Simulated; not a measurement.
# CmO2, r2SCAN +U: a self-consistent calculation at fixed positions

Program: an electronic-structure code (development build), plane waves with its own PAW datasets. The cell is strained, with displaced atoms. It was generated, and needn't be a real material.

## Input

Lengths are in Å, energies in eV and positions fractional. Keys for the starting density, mixing and convergence are left out.

```yaml
crystal:
  lattice:
    - [0.008427, 2.707494, 2.764116]
    - [2.713217, 0.053169, 2.719373]
    - [2.776839, 2.726374, -0.010453]
  atoms:
    - { symbol: Cm, position: [0.95411, 0.017171, 0.040034] }
    - { symbol: O, position: [0.298714, 0.268255, 0.224127] }
    - { symbol: O, position: [0.676466, 0.802082, 0.760149] }
kpoints:
  mp_grid: { grid: [6, 6, 6], shift: [0.5, 0.0, 0.0] }
magnetization:
  spin_polarized: true
scf:
  occupations: { method: gaussian, width: 0.0303 }
hamiltonian:
  pseudopotentials: { kind: paw }
  xc: r2scan
  hubbard: { projectors: atomic, sites: [{ species: Cm, l: f, u_eff: 2.14 }] }
basis:
  ecutwfc: 500
```

## Result

- Free energy: -17339.2586 eV per cell, -5779.7529 eV per atom (its zero depends on the PAW datasets)
- Energy extrapolated to zero smearing: -17339.2586 eV per cell
- Valence electrons: 30
- k-points at the start of the run: 108
- Spin: collinear
- Total spin moment of the cell: about 6.0 μB

Electrons near each atom are the smooth valence density's integral over a sphere (radii in Å: Cm 1.40, O 0.95). The spheres may overlap, only waves up to 11 Å⁻¹ are summed, and the values aren't ionic charges. The spin moments are the program's own, from other spheres that don't overlap.

| Atom | Electrons | Spin moment, μB |
|---|---|---|
| Cm 1 | 15.47 | 5.72 |
| O 2 | 5.74 | -0.25 |
| O 3 | 5.70 | -0.28 |

Eigenvalues of the Hubbard occupation matrices (spin up; spin down):

- Cm 1 5f: 0.76 0.98 0.99 1.00 1.00 1.00 1.00; 0.03 0.03 0.04 0.04 0.05 0.05 0.14

Long-wave Fourier components of the smooth valence density, as the integral over the cell of the density times exp(-iG·r), in electrons:

| h k l | d, Å | Re | Im |
|---|---|---|---|
| 0 0 1 | 3.183 | 10.9 | -2.44 |
| 1 1 1 | 3.167 | 11.6 | -0.86 |
| 1 0 0 | 3.153 | 6.09 | 2.55 |
| 0 1 0 | 3.085 | 10.7 | -1.28 |
| 1 1 0 | 2.746 | 0.38 | 2.73 |
| 0 1 1 | 2.740 | -0.12 | -1.62 |
| 1 0 1 | 2.689 | 0.40 | -0.72 |
| 1 0 -1 | 1.960 | 9.72 | 2.82 |
| 1 1 2 | 1.945 | 10.6 | -1.89 |
| 2 1 1 | 1.934 | 9.97 | 1.00 |
| 1 2 1 | 1.920 | 10.3 | -2.64 |
| 0 1 -1 | 1.909 | 10.3 | -0.80 |
| 1 -1 0 | 1.894 | 9.29 | 3.33 |
| 0 1 2 | 1.669 | 1.53 | -1.90 |

This state isn't known to be the ground state. An open f shell has many self-consistent states, and a run often ends in a higher one.
